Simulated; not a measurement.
# PtF6Cd, a composed functional: a self-consistent calculation at fixed positions

Program: an electronic-structure code (development build), plane waves with its own PAW datasets. The cell is a known structure type with other elements put in, at an estimated volume. It was generated, and needn't be a real material.

## Input

Lengths are in Å, energies in eV and positions fractional. Keys for the starting density, mixing and convergence are left out.

```yaml
crystal:
  lattice:
    - [2.587774, 4.48215, 0.0]
    - [-2.587774, 4.48215, 0.0]
    - [0.0, -2.9881, 4.787559]
  atoms:
    - { symbol: Pt, position: [0.0, 0.0, 0.0] }
    - { symbol: F, position: [0.234, 0.644, 0.745] }
    - { symbol: F, position: [0.867, 0.234, 0.745] }
    - { symbol: F, position: [0.644, 0.867, 0.745] }
    - { symbol: F, position: [0.766, 0.356, 0.255] }
    - { symbol: F, position: [0.133, 0.766, 0.255] }
    - { symbol: F, position: [0.356, 0.133, 0.255] }
    - { symbol: Cd, position: [0.5, 0.5, 0.5] }
kpoints:
  mp_grid: { grid: [4, 4, 4], shift: [0.0, 0.0, 0.5] }
magnetization:
  spin_polarized: false
scf:
  occupations: { method: fermi_dirac }
  lower_state_search: "off"
hamiltonian:
  pseudopotentials: { kind: paw }
  xc: { exchange: { rpw86: 0.61, b88: 0.39 }, correlation: pbe }
basis:
  ecutwfc: 420
```

## Result

- Free energy: -25751.3990 eV per cell, -3218.9249 eV per atom (its zero depends on the PAW datasets)
- Energy extrapolated to zero smearing: -25751.3990 eV per cell
- Valence electrons: 80
- k-points at the start of the run: 12
- Spin: not polarised

Electrons near each atom are the smooth valence density's integral over a sphere (radii in Å: Pt 1.40, F 0.96, Cd 1.40). The spheres may overlap, only waves up to 11 Å⁻¹ are summed, and the values aren't ionic charges.

| Atom | Electrons |
|---|---|
| Pt 1 | 17.34 |
| F 2 | 6.74 |
| F 3 | 6.74 |
| F 4 | 6.74 |
| F 5 | 6.74 |
| F 6 | 6.74 |
| F 7 | 6.74 |
| Cd 8 | 19.26 |

Long-wave Fourier components of the smooth valence density, as its integral over the cell times exp(-iG·r), in electrons:

| h k l | d, Å | Re | Im |
|---|---|---|---|
| 0 0 1 | 4.788 | -3.69 | 0.00 |
| 1 0 0 | 4.279 | -0.68 | 0.00 |
| 1 1 -1 | 4.279 | -0.68 | 0.00 |
| 0 1 0 | 4.279 | -0.68 | 0.00 |
| 1 0 -1 | 3.802 | 34.1 | 0.00 |
| 1 1 0 | 3.802 | 34.1 | 0.00 |
| 0 1 -1 | 3.802 | 34.1 | 0.00 |
| 0 1 1 | 2.802 | 17.1 | 0.00 |
| 1 0 1 | 2.802 | 17.1 | 0.00 |
| 1 1 -2 | 2.802 | 17.1 | 0.00 |
| 1 -1 0 | 2.588 | 7.83 | 0.00 |
| 2 1 -1 | 2.588 | 7.83 | 0.00 |
| 1 2 -1 | 2.588 | 7.83 | 0.00 |
| 0 1 -2 | 2.418 | -4.71 | 0.00 |

This state isn't known to be the ground state.
